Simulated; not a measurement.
# KYbSe2, PBE: a self-consistent calculation at fixed positions

Program: an electronic-structure code (development build), plane waves with its own PAW datasets. The cell is a known structure type with other elements put in, then strained and with its atoms displaced. It was generated, and needn't be a real material.

## Input

Lengths are in Å, energies in eV and positions fractional. Keys for the starting density, mixing and convergence are left out.

```yaml
crystal:
  lattice:
    - [4.034139, -0.018861, 0.055212]
    - [-2.033404, 3.398934, 0.001537]
    - [0.112212, -2.19791, 7.073439]
  atoms:
    - { symbol: K, position: [0.994267, 0.001308, 0.998435] }
    - { symbol: Yb, position: [0.510153, 0.998489, 0.492162] }
    - { symbol: Se, position: [0.236463, 0.489555, 0.703011] }
    - { symbol: Se, position: [0.764296, 0.523802, 0.296096] }
kpoints:
  mp_grid: { grid: [5, 6, 3], shift: [0.0, 0.0, 0.5] }
magnetization:
  spin_polarized: false
scf:
  occupations: { method: fermi_dirac }
  lower_state_search: "off"
hamiltonian:
  pseudopotentials: { kind: paw }
  xc: pbe
basis:
  ecutwfc: 420
```

## Result

- Free energy: -26276.3559 eV per cell, -6569.0890 eV per atom (its zero depends on the PAW datasets)
- Energy extrapolated to zero smearing: -26276.2693 eV per cell
- Valence electrons: 65
- k-points at the start of the run: 46
- Spin: not polarised

Electrons near each atom are the smooth valence density's integral over a sphere (radii in Å: K 1.40, Yb 1.40, Se 1.40). The spheres may overlap, only waves up to 11 Å⁻¹ are summed, and the values aren't ionic charges.

| Atom | Electrons |
|---|---|
| K 1 | 7.94 |
| Yb 2 | 22.22 |
| Se 3 | 15.19 |
| Se 4 | 15.24 |

Long-wave Fourier components of the smooth valence density, as the integral over the cell of the density times exp(-iG·r), in electrons:

| h k l | d, Å | Re | Im |
|---|---|---|---|
| 0 0 1 | 7.090 | -22.7 | -1.02 |
| 0 0 2 | 3.545 | 3.41 | 1.77 |
| 1 -1 0 | 3.427 | -11.4 | 1.56 |
| 1 0 0 | 3.424 | -9.84 | 1.33 |
| 0 1 -1 | 3.338 | -7.49 | 0.39 |
| 1 -1 1 | 3.323 | 0.39 | -1.08 |
| 1 0 -1 | 3.251 | -0.09 | -1.68 |
| 0 1 0 | 3.245 | -0.31 | 1.08 |
| 1 0 1 | 2.939 | 41.2 | 0.00 |
| 1 -1 -1 | 2.892 | 41.1 | -1.04 |
| 0 1 -2 | 2.836 | 39.2 | -2.42 |
| 1 -1 2 | 2.714 | 0.10 | 0.41 |
| 0 1 1 | 2.674 | -2.85 | -1.19 |
| 1 0 -2 | 2.638 | -0.91 | 2.44 |

This state isn't known to be the ground state.
